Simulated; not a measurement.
# CaOTi4, BLYP: a self-consistent calculation at fixed positions

Program: an electronic-structure code (development build), plane waves with its own PAW datasets. The cell is a stack of two films. It was generated, and needn't be a real material.

## Input

Lengths are in Å, energies in eV and positions fractional. Keys for the starting density, mixing and convergence are left out.

```yaml
crystal:
  lattice:
    - [3.304807, -0.044202, -0.002798]
    - [1.614123, 2.811774, 0.040016]
    - [-0.009998, 0.170888, 11.932624]
  atoms:
    - { symbol: Ca, position: [0.049563, 0.390686, 0.085381] }
    - { symbol: O, position: [0.402966, 0.576951, 0.238751] }
    - { symbol: Ti, position: [0.161413, 0.991521, 0.39942] }
    - { symbol: Ti, position: [0.412883, 0.291769, 0.569972] }
    - { symbol: Ti, position: [0.839754, 0.680228, 0.735946] }
    - { symbol: Ti, position: [0.093956, 0.973313, 0.898494] }
kpoints:
  mp_grid: { grid: [6, 6, 2], shift: [0.5, 0.0, 0.0] }
magnetization:
  spin_polarized: false
scf:
  occupations: { method: fermi_dirac, width: 0.0482 }
  lower_state_search: "off"
hamiltonian:
  pseudopotentials: { kind: paw }
  xc: blyp
basis:
  ecutwfc: 420
```

## Result

- Free energy: -12414.4110 eV per cell, -2069.0685 eV per atom (its zero depends on the PAW datasets)
- Energy extrapolated to zero smearing: -12414.3735 eV per cell
- Valence electrons: 64
- k-points at the start of the run: 36
- Spin: not polarised

Electrons near each atom are the smooth valence density's integral over a sphere (radii in Å: Ca 1.40, O 0.95, Ti 1.40). The spheres may overlap, only waves up to 11 Å⁻¹ are summed, and the values aren't ionic charges.

| Atom | Electrons |
|---|---|
| Ca 1 | 8.65 |
| O 2 | 5.50 |
| Ti 3 | 10.63 |
| Ti 4 | 10.95 |
| Ti 5 | 11.00 |
| Ti 6 | 10.94 |

Long-wave Fourier components of the smooth valence density, as its integral over the cell times exp(-iG·r), in electrons:

| h k l | d, Å | Re | Im |
|---|---|---|---|
| 0 0 1 | 11.929 | -2.91 | 5.73 |
| 0 0 2 | 5.964 | 0.91 | 1.86 |
| 0 0 3 | 3.976 | -1.58 | -1.62 |
| 0 0 4 | 2.982 | -4.87 | 0.37 |
| 1 0 0 | 2.888 | 8.88 | -11.8 |
| 0 1 0 | 2.832 | 0.97 | -0.22 |
| 1 1 0 | 2.821 | 0.72 | -2.31 |
| 1 0 -1 | 2.817 | 19.6 | -0.59 |
| 1 0 1 | 2.797 | 2.04 | 6.25 |
| 0 1 1 | 2.774 | -5.55 | 5.55 |
| 1 1 1 | 2.754 | -5.40 | -13.2 |
| 0 1 -1 | 2.738 | 1.54 | 1.03 |
| 1 1 -1 | 2.737 | 5.86 | 2.44 |
| 1 0 -2 | 2.615 | -4.23 | -17.0 |

This state isn't known to be the ground state.
